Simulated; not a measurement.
# SbScF6, PBE: a self-consistent calculation at fixed positions

Program: an electronic-structure code (development build), plane waves with its own PAW datasets. The cell is a crystal's, with a point defect. It was generated, and needn't be a real material.

## Input

Lengths are in Å, energies in eV and positions fractional. Keys for the starting density, mixing and convergence are left out.

```yaml
crystal:
  lattice:
    - [2.438287, 3.662702, -0.000144]
    - [2.441905, -3.665103, 0.000762]
    - [-0.000907, 0.000881, -7.092273]
  atoms:
    - { symbol: Sb, position: [0.243353, 0.821395, 0.761352] }
    - { symbol: Sc, position: [0.756678, 0.172477, 0.261679] }
    - { symbol: F, position: [0.586175, 0.679064, 0.730246] }
    - { symbol: F, position: [0.704703, 0.634092, 0.247266] }
    - { symbol: F, position: [0.0331, 0.455015, 0.927358] }
    - { symbol: F, position: [0.030827, 0.448343, 0.566144] }
    - { symbol: F, position: [0.416085, 0.044317, 0.054017] }
    - { symbol: F, position: [0.42176, 0.997735, 0.427162] }
kpoints:
  mp_grid: { grid: [5, 5, 3], shift: [0.0, 0.0, 0.0] }
magnetization:
  spin_polarized: false
scf:
  occupations: { method: cold, width: 0.2398 }
  lower_state_search: "off"
hamiltonian:
  pseudopotentials: { kind: paw }
  xc: pbe
basis:
  ecutwfc: 420
```

## Result

- Free energy: -13476.8516 eV per cell, -1684.6065 eV per atom (its zero depends on the PAW datasets)
- Energy extrapolated to zero smearing: -13476.8516 eV per cell
- Valence electrons: 68
- k-points at the start of the run: 38
- Spin: not polarised

Electrons near each atom are the smooth valence density's integral over a sphere (radii in Å: Sb 1.40, Sc 1.40, F 0.96). The spheres may overlap, only waves up to 11 Å⁻¹ are summed, and the values aren't ionic charges.

| Atom | Electrons |
|---|---|
| Sb 1 | 13.40 |
| Sc 2 | 9.83 |
| F 3 | 6.77 |
| F 4 | 6.68 |
| F 5 | 6.74 |
| F 6 | 6.70 |
| F 7 | 6.71 |
| F 8 | 6.74 |

Long-wave Fourier components of the smooth valence density, as its integral over the cell times exp(-iG·r), in electrons:

| h k l | d, Å | Re | Im |
|---|---|---|---|
| 0 0 1 | 7.092 | -0.31 | 4.11 |
| 0 1 0 | 4.064 | 1.65 | 7.77 |
| 1 0 0 | 4.060 | -5.09 | -2.41 |
| 1 -1 0 | 3.664 | -24.5 | -1.93 |
| 0 0 2 | 3.546 | -12.4 | 2.00 |
| 0 1 -1 | 3.526 | 15.0 | 5.87 |
| 0 1 1 | 3.525 | -14.2 | -7.60 |
| 1 0 -1 | 3.524 | -17.9 | -7.68 |
| 1 0 1 | 3.523 | 18.5 | 3.98 |
| 1 -1 1 | 3.256 | -2.58 | -6.17 |
| 1 -1 -1 | 3.255 | 2.96 | 0.71 |
| 0 1 -2 | 2.672 | -0.03 | -15.7 |
| 0 1 2 | 2.671 | -0.10 | -11.3 |
| 1 0 -2 | 2.671 | 3.88 | -10.6 |

This state isn't known to be the ground state.
